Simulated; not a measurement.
# F6TlPd, BLYP: a self-consistent calculation at fixed positions

Program: an electronic-structure code (development build), plane waves with its own PAW datasets. The cell is a known structure type with other elements put in, then strained and with its atoms displaced. It was generated, and needn't be a real material.

## Input

Lengths are in Å, energies in eV and positions fractional. Keys for the starting density, mixing and convergence are left out.

```yaml
crystal:
  lattice:
    - [5.13174, 0.011419, -0.006219]
    - [-2.555981, 4.47084, -0.012976]
    - [-2.568445, 1.468936, 4.858991]
  atoms:
    - { symbol: F, position: [0.278925, 0.120004, 0.709979] }
    - { symbol: F, position: [0.884416, 0.401367, 0.747937] }
    - { symbol: F, position: [0.601516, 0.741312, 0.743624] }
    - { symbol: F, position: [0.747405, 0.932294, 0.21177] }
    - { symbol: F, position: [0.097214, 0.588017, 0.185595] }
    - { symbol: F, position: [0.485992, 0.278688, 0.269302] }
    - { symbol: Tl, position: [0.491512, 0.511515, 0.399275] }
    - { symbol: Pd, position: [0.055596, 0.101607, 0.974065] }
kpoints:
  mp_grid: { grid: [4, 4, 4], shift: [0.0, 0.0, 0.5] }
magnetization:
  spin_polarized: false
scf:
  occupations: { method: fermi_dirac }
  lower_state_search: "off"
hamiltonian:
  pseudopotentials: { kind: paw }
  xc: blyp
basis:
  ecutwfc: 420
```

## Result

- Free energy: -23313.6635 eV per cell, -2914.2079 eV per atom (its zero depends on the PAW datasets)
- Energy extrapolated to zero smearing: -23313.5919 eV per cell
- Valence electrons: 73
- k-points at the start of the run: 32
- Spin: not polarised

Electrons near each atom are the smooth valence density's integral over a sphere (radii in Å: F 0.96, Tl 1.40, Pd 1.40). The spheres may overlap, only waves up to 11 Å⁻¹ are summed, and the values aren't ionic charges.

| Atom | Electrons |
|---|---|
| F 1 | 6.63 |
| F 2 | 6.73 |
| F 3 | 6.56 |
| F 4 | 6.71 |
| F 5 | 6.69 |
| F 6 | 6.98 |
| Tl 7 | 12.48 |
| Pd 8 | 17.08 |

Long-wave Fourier components of the smooth valence density, as its integral over the cell times exp(-iG·r), in electrons:

| h k l | d, Å | Re | Im |
|---|---|---|---|
| 0 0 1 | 4.861 | 8.07 | -2.66 |
| 0 1 0 | 4.288 | 0.66 | -9.54 |
| 1 0 0 | 4.259 | 1.47 | -1.40 |
| 1 -1 -1 | 4.249 | 2.10 | 6.60 |
| 1 0 -1 | 3.815 | 21.2 | -9.63 |
| 0 1 1 | 3.803 | 18.0 | 1.28 |
| 1 -1 0 | 3.797 | 20.0 | 3.85 |
| 0 1 -1 | 2.837 | 10.3 | -8.66 |
| 1 -1 -2 | 2.817 | 11.4 | -7.04 |
| 1 0 1 | 2.815 | 18.6 | 3.38 |
| 1 1 0 | 2.585 | -0.14 | -6.34 |
| 1 -2 -1 | 2.575 | -1.30 | 5.93 |
| 2 -1 -1 | 2.566 | -1.96 | -0.29 |
| 1 0 -2 | 2.447 | 10.2 | -1.39 |

This state isn't known to be the ground state.
